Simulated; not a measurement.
# Sb2Cd2Cl2S4, a composed functional: a self-consistent calculation at fixed positions

Program: an electronic-structure code (development build), plane waves with its own PAW datasets. The cell is a known structure type with other elements put in, then strained and with its atoms displaced. It was generated, and needn't be a real material.

## Input

Lengths are in Å, energies in eV and positions fractional. Keys for the starting density, mixing and convergence are left out.

```yaml
crystal:
  lattice:
    - [-0.047282, 3.72273, -0.009074]
    - [6.246326, -1.939173, -0.136651]
    - [0.390839, 0.020046, -9.500003]
  atoms:
    - { symbol: Sb, position: [0.24182, 0.544807, 0.286636] }
    - { symbol: Sb, position: [0.733845, 0.432162, 0.703508] }
    - { symbol: Cd, position: [0.986328, 0.992209, 0.020169] }
    - { symbol: Cd, position: [0.96648, 0.002294, 0.50217] }
    - { symbol: Cl, position: [0.366774, 0.737655, 0.919789] }
    - { symbol: Cl, position: [0.617561, 0.250886, 0.069547] }
    - { symbol: S, position: [0.338561, 0.6791, 0.558519] }
    - { symbol: S, position: [0.620502, 0.265061, 0.451387] }
    - { symbol: S, position: [0.93432, 0.827224, 0.264601] }
    - { symbol: S, position: [0.065333, 0.16091, 0.741925] }
kpoints:
  mp_grid: { grid: [3, 2, 1], shift: [0, 0, 0] }
magnetization:
  spin_polarized: false
scf:
  occupations: { method: fermi_dirac, width: 0.0593 }
hamiltonian:
  pseudopotentials: { kind: paw }
  xc:
    exchange: hjs_pbesol
    correlation: pbesol
    exx: { coeff: 0.281, omega: 0.151 }
basis:
  ecutwfc: 420
```

## Result

The hybrid ran on the mesh above. Its free energy and density were then corrected to a 5×3×2 mesh, by adding the change that a PBEsol run showed between the two meshes.

- Free energy: -34997.5955 eV per cell, -3499.7595 eV per atom (its zero depends on the PAW datasets)
- Valence electrons: 108
- k-points at the start of the run: 4
- Spin: not polarised

Electrons near each atom are the smooth valence density's integral over a sphere (radii in Å: Sb 1.40, Cd 1.40, Cl 1.28, S 1.32). The spheres may overlap, only waves up to 11 Å⁻¹ are summed, and the values aren't ionic charges.

| Atom | Electrons |
|---|---|
| Sb 1 | 12.84 |
| Sb 2 | 12.95 |
| Cd 3 | 18.70 |
| Cd 4 | 18.82 |
| Cl 5 | 6.21 |
| Cl 6 | 6.25 |
| S 7 | 5.32 |
| S 8 | 5.39 |
| S 9 | 5.44 |
| S 10 | 5.43 |

Long-wave Fourier components of the smooth valence density, as its integral over the cell times exp(-iG·r), in electrons:

| h k l | d, Å | Re | Im |
|---|---|---|---|
| 0 0 1 | 9.489 | -6.89 | -1.56 |
| 0 1 0 | 6.210 | 13.7 | -1.42 |
| 0 1 1 | 5.355 | 15.4 | 0.27 |
| 0 1 -1 | 5.051 | -0.91 | 3.54 |
| 0 0 2 | 4.744 | 17.3 | -5.50 |
| 0 1 2 | 3.892 | 34.4 | -2.41 |
| 0 1 -2 | 3.659 | 48.2 | 3.20 |
| 1 -1 0 | 3.590 | 18.6 | 3.75 |
| 1 0 0 | 3.541 | 24.6 | 3.50 |
| 1 -1 -1 | 3.373 | -9.43 | -0.74 |
| 1 -1 1 | 3.344 | 9.27 | -3.89 |
| 1 0 1 | 3.343 | -13.1 | -5.06 |
| 1 0 -1 | 3.292 | 9.99 | 0.80 |
| 0 0 3 | 3.163 | 11.2 | -3.11 |

This state isn't known to be the ground state.
